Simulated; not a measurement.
# Cd2Ni4O8, r2SCAN: a self-consistent calculation at fixed positions

Program: an electronic-structure code (development build), plane waves with its own PAW datasets. The cell is a known structure type with other elements put in, at an estimated volume. It was generated, and needn't be a real material.

## Input

Lengths are in Å, energies in eV and positions fractional. Keys for the starting density, mixing and convergence are left out.

```yaml
crystal:
  lattice:
    - [0.0, 4.32386, 4.32386]
    - [4.32386, 0.0, 4.32386]
    - [4.32386, 4.32386, 0.0]
  atoms:
    - { symbol: Cd, position: [0.0, 0.0, 0.0] }
    - { symbol: Cd, position: [0.25, 0.25, 0.25] }
    - { symbol: Ni, position: [0.625, 0.625, 0.625] }
    - { symbol: Ni, position: [0.125, 0.625, 0.625] }
    - { symbol: Ni, position: [0.625, 0.625, 0.125] }
    - { symbol: Ni, position: [0.625, 0.125, 0.625] }
    - { symbol: O, position: [0.38, 0.38, 0.38] }
    - { symbol: O, position: [0.39, 0.87, 0.87] }
    - { symbol: O, position: [0.38, 0.38, 0.86] }
    - { symbol: O, position: [0.87, 0.39, 0.87] }
    - { symbol: O, position: [0.86, 0.38, 0.38] }
    - { symbol: O, position: [0.87, 0.87, 0.87] }
    - { symbol: O, position: [0.38, 0.86, 0.38] }
    - { symbol: O, position: [0.87, 0.87, 0.39] }
kpoints:
  mp_grid: { grid: [4, 4, 4], shift: [0.0, 0.0, 0.0] }
magnetization:
  spin_polarized: false
scf:
  occupations: { method: methfessel_paxton, width: 0.0108 }
  lower_state_search: "off"
hamiltonian:
  pseudopotentials: { kind: paw }
  xc: r2scan
basis:
  ecutwfc: 500
```

## Result

- Free energy: -44453.3843 eV per cell, -3175.2417 eV per atom (its zero depends on the PAW datasets)
- Energy extrapolated to zero smearing: -44453.3842 eV per cell
- Valence electrons: 160
- k-points at the start of the run: 8
- Spin: not polarised

Electrons near each atom are the smooth valence density's integral over a sphere (radii in Å: Cd 1.40, Ni 1.38, O 0.95). The spheres may overlap, only waves up to 11 Å⁻¹ are summed, and the values aren't ionic charges.

| Atom | Electrons |
|---|---|
| Cd 1 | 19.58 |
| Cd 2 | 19.58 |
| Ni 3 | 17.43 |
| Ni 4 | 17.43 |
| Ni 5 | 17.43 |
| Ni 6 | 17.43 |
| O 7 | 5.65 |
| O 8 | 5.65 |
| O 9 | 5.65 |
| O 10 | 5.65 |
| O 11 | 5.65 |
| O 12 | 5.65 |
| O 13 | 5.65 |
| O 14 | 5.65 |

Long-wave Fourier components of the smooth valence density, as its integral over the cell times exp(-iG·r), in electrons:

| h k l | d, Å | Re | Im |
|---|---|---|---|
| 0 0 1 | 4.993 | -7.00 | 7.00 |
| 0 1 0 | 4.993 | -7.00 | 7.00 |
| 1 0 0 | 4.993 | -7.00 | 7.00 |
| 1 1 1 | 4.993 | -7.00 | -7.00 |
| 0 1 -1 | 3.057 | 27.3 | 0.00 |
| 1 0 -1 | 3.057 | 27.3 | 0.00 |
| 1 1 2 | 3.057 | 27.3 | 0.00 |
| 1 2 1 | 3.057 | 27.3 | 0.00 |
| 1 -1 0 | 3.057 | 27.3 | 0.00 |
| 2 1 1 | 3.057 | 27.3 | 0.00 |
| 0 1 2 | 2.607 | 29.5 | 29.5 |
| 0 2 1 | 2.607 | 29.5 | 29.5 |
| 1 0 2 | 2.607 | 29.5 | 29.5 |
| 1 1 -1 | 2.607 | 29.5 | -29.5 |

This state isn't known to be the ground state.
